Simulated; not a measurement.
# H4Se8, r2SCAN: a self-consistent calculation at fixed positions

Program: an electronic-structure code (development build), plane waves with its own PAW datasets. The cell is a known structure type with other elements put in, then strained and with its atoms displaced. It was generated, and needn't be a real material.

## Input

Lengths are in Å, energies in eV and positions fractional. Keys for the starting density, mixing and convergence are left out.

```yaml
crystal:
  lattice:
    - [5.578207, -0.059791, 0.090927]
    - [-0.033274, 3.260005, 0.066784]
    - [0.203651, 0.268777, 13.189099]
  atoms:
    - { symbol: H, position: [0.535998, 0.02705, 0.982261] }
    - { symbol: H, position: [0.502486, 0.520894, 0.479529] }
    - { symbol: H, position: [0.817225, 0.445594, 0.98912] }
    - { symbol: H, position: [0.073379, 0.891379, 0.484769] }
    - { symbol: Se, position: [0.301299, 0.452846, 0.106504] }
    - { symbol: Se, position: [0.692214, 0.947548, 0.61687] }
    - { symbol: Se, position: [0.373567, 0.948548, 0.359458] }
    - { symbol: Se, position: [0.647751, 0.599077, 0.840559] }
    - { symbol: Se, position: [0.865186, 0.513905, 0.38476] }
    - { symbol: Se, position: [0.156374, 0.045124, 0.882305] }
    - { symbol: Se, position: [0.806925, 0.084947, 0.129532] }
    - { symbol: Se, position: [0.230805, 0.528274, 0.649411] }
kpoints:
  mp_grid: { grid: [3, 6, 2], shift: [0.5, 0.0, 0.5] }
magnetization:
  spin_polarized: false
scf:
  occupations: { method: fermi_dirac }
  lower_state_search: "off"
hamiltonian:
  pseudopotentials: { kind: paw }
  xc: r2scan
basis:
  ecutwfc: 500
```

## Result

- Free energy: -43875.2099 eV per cell, -3656.2675 eV per atom (its zero depends on the PAW datasets)
- Energy extrapolated to zero smearing: -43875.0203 eV per cell
- Valence electrons: 132
- k-points at the start of the run: 18
- Spin: not polarised

Electrons near each atom are the smooth valence density's integral over a sphere (radii in Å: H 0.66, Se 1.40). The spheres may overlap, only waves up to 11 Å⁻¹ are summed, and the values aren't ionic charges.

| Atom | Electrons |
|---|---|
| H 1 | 0.41 |
| H 2 | 0.42 |
| H 3 | 0.45 |
| H 4 | 0.43 |
| Se 5 | 14.55 |
| Se 6 | 14.56 |
| Se 7 | 14.59 |
| Se 8 | 14.55 |
| Se 9 | 14.59 |
| Se 10 | 14.52 |
| Se 11 | 14.57 |
| Se 12 | 14.55 |

Long-wave Fourier components of the smooth valence density, as its integral over the cell times exp(-iG·r), in electrons:

| h k l | d, Å | Re | Im |
|---|---|---|---|
| 0 0 1 | 13.176 | 0.50 | 3.25 |
| 0 0 2 | 6.588 | -2.75 | 0.09 |
| 1 0 0 | 5.575 | -4.53 | -0.38 |
| 1 0 1 | 5.195 | 3.93 | -8.76 |
| 1 0 -1 | 5.076 | 1.40 | -2.46 |
| 0 0 3 | 4.392 | 2.67 | -10.4 |
| 1 0 2 | 4.325 | 4.73 | 1.91 |
| 1 0 -2 | 4.189 | 3.45 | -2.31 |
| 1 0 3 | 3.506 | -1.38 | -13.7 |
| 1 0 -3 | 3.397 | -4.18 | -12.3 |
| 0 0 4 | 3.294 | -79.5 | -6.71 |
| 0 1 0 | 3.257 | -0.56 | 4.81 |
| 0 1 1 | 3.193 | -8.49 | -16.2 |
| 0 1 -1 | 3.132 | 11.7 | -9.57 |

This state isn't known to be the ground state.
